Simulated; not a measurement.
# LiPt3, PBEsol: a self-consistent calculation at fixed positions

Program: an electronic-structure code (development build), plane waves with its own PAW datasets. The cell is a known structure type with other elements put in, then strained and with its atoms displaced. It was generated, and needn't be a real material.

## Input

Lengths are in Å, energies in eV and positions fractional. Keys for the starting density, mixing and convergence are left out.

```yaml
crystal:
  lattice:
    - [3.81832, -0.084484, -0.033217]
    - [-0.084484, 3.66338, -0.040602]
    - [-0.031847, -0.038928, 3.700442]
  atoms:
    - { symbol: Li, position: [0.069082, 0.995455, 0.058646] }
    - { symbol: Pt, position: [0.575952, 0.556652, 0.056795] }
    - { symbol: Pt, position: [0.968649, 0.4596, 0.563868] }
    - { symbol: Pt, position: [0.501837, 0.067279, 0.528466] }
kpoints:
  mp_grid: { grid: [5, 5, 5], shift: [0.5, 0.5, 0.0] }
magnetization:
  spin_polarized: false
scf:
  occupations: { method: fermi_dirac }
  lower_state_search: "off"
hamiltonian:
  pseudopotentials: { kind: paw }
  xc: pbesol
basis:
  ecutwfc: 420
```

## Result

- Free energy: -37353.4356 eV per cell, -9338.3589 eV per atom (its zero depends on the PAW datasets)
- Energy extrapolated to zero smearing: -37353.3939 eV per cell
- Valence electrons: 57
- k-points at the start of the run: 63
- Spin: not polarised

Electrons near each atom are the smooth valence density's integral over a sphere (radii in Å: Li 1.40, Pt 1.40). The spheres may overlap, only waves up to 11 Å⁻¹ are summed, and the values aren't ionic charges.

| Atom | Electrons |
|---|---|
| Li 1 | 3.74 |
| Pt 2 | 17.48 |
| Pt 3 | 17.63 |
| Pt 4 | 17.59 |

Long-wave Fourier components of the smooth valence density, as its integral over the cell times exp(-iG·r), in electrons:

| h k l | d, Å | Re | Im |
|---|---|---|---|
| 1 0 0 | 3.815 | -9.80 | 7.73 |
| 0 0 1 | 3.699 | -10.3 | 2.00 |
| 0 1 0 | 3.660 | -10.4 | -3.89 |
| 1 -1 0 | 2.703 | -7.38 | -5.37 |
| 1 0 -1 | 2.680 | -6.28 | -2.82 |
| 1 0 1 | 2.632 | -5.13 | 5.85 |
| 0 1 -1 | 2.631 | -9.52 | 8.74 |
| 1 1 0 | 2.583 | -8.91 | -7.67 |
| 0 1 1 | 2.573 | -3.82 | 9.34 |
| 1 -1 1 | 2.186 | 21.3 | -6.11 |
| 1 -1 -1 | 2.179 | 21.6 | 8.09 |
| 1 1 -1 | 2.146 | 19.5 | 0.23 |
| 1 1 1 | 2.091 | 16.1 | -11.0 |
| 2 0 0 | 1.907 | 15.5 | -3.69 |

This state isn't known to be the ground state.
